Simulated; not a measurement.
# OsLa, PBE: a self-consistent calculation at fixed positions

Program: an electronic-structure code (development build), plane waves with its own PAW datasets. The cell is a known structure type with other elements put in, then strained and with its atoms displaced. It was generated, and needn't be a real material.

## Input

Lengths are in Å, energies in eV and positions fractional. Keys for the starting density, mixing and convergence are left out.

```yaml
crystal:
  lattice:
    - [3.665908, 0.019038, -0.015205]
    - [0.019038, 3.570454, -0.003387]
    - [-0.015205, -0.003387, 3.57749]
  atoms:
    - { symbol: Os, position: [0.005886, 0.041476, 0.034988] }
    - { symbol: La, position: [0.501899, 0.530837, 0.480899] }
kpoints:
  mp_grid: { grid: [5, 5, 5], shift: [0.5, 0.0, 0.0] }
magnetization:
  spin_polarized: false
scf:
  occupations: { method: fermi_dirac }
  lower_state_search: "off"
hamiltonian:
  pseudopotentials: { kind: paw }
  xc: pbe
basis:
  ecutwfc: 420
```

## Result

- Free energy: -17633.9234 eV per cell, -8816.9617 eV per atom (its zero depends on the PAW datasets)
- Energy extrapolated to zero smearing: -17633.8885 eV per cell
- Valence electrons: 27
- k-points at the start of the run: 63
- Spin: not polarised

Electrons near each atom are the smooth valence density's integral over a sphere (radii in Å: Os 1.40, La 1.40). The spheres may overlap, only waves up to 11 Å⁻¹ are summed, and the values aren't ionic charges.

| Atom | Electrons |
|---|---|
| Os 1 | 14.68 |
| La 2 | 8.39 |

Long-wave Fourier components of the smooth valence density, as its integral over the cell times exp(-iG·r), in electrons:

| h k l | d, Å | Re | Im |
|---|---|---|---|
| 1 0 0 | 3.666 | 5.47 | -0.34 |
| 0 0 1 | 3.577 | 5.18 | -3.00 |
| 0 1 0 | 3.570 | 5.14 | -1.74 |
| 1 1 0 | 2.571 | 10.1 | -2.84 |
| 1 0 -1 | 2.571 | 10.4 | 1.01 |
| 1 0 1 | 2.550 | 10.1 | -1.61 |
| 1 -1 0 | 2.544 | 10.1 | 2.18 |
| 0 1 -1 | 2.529 | 10.1 | -1.17 |
| 0 1 1 | 2.525 | 9.38 | -3.64 |
| 1 1 -1 | 2.095 | 3.90 | 0.12 |
| 1 1 1 | 2.081 | 3.08 | -2.56 |
| 1 -1 -1 | 2.078 | 3.26 | 2.24 |
| 1 -1 1 | 2.069 | 3.84 | -0.47 |
| 2 0 0 | 1.833 | 5.09 | -0.33 |

This state isn't known to be the ground state.
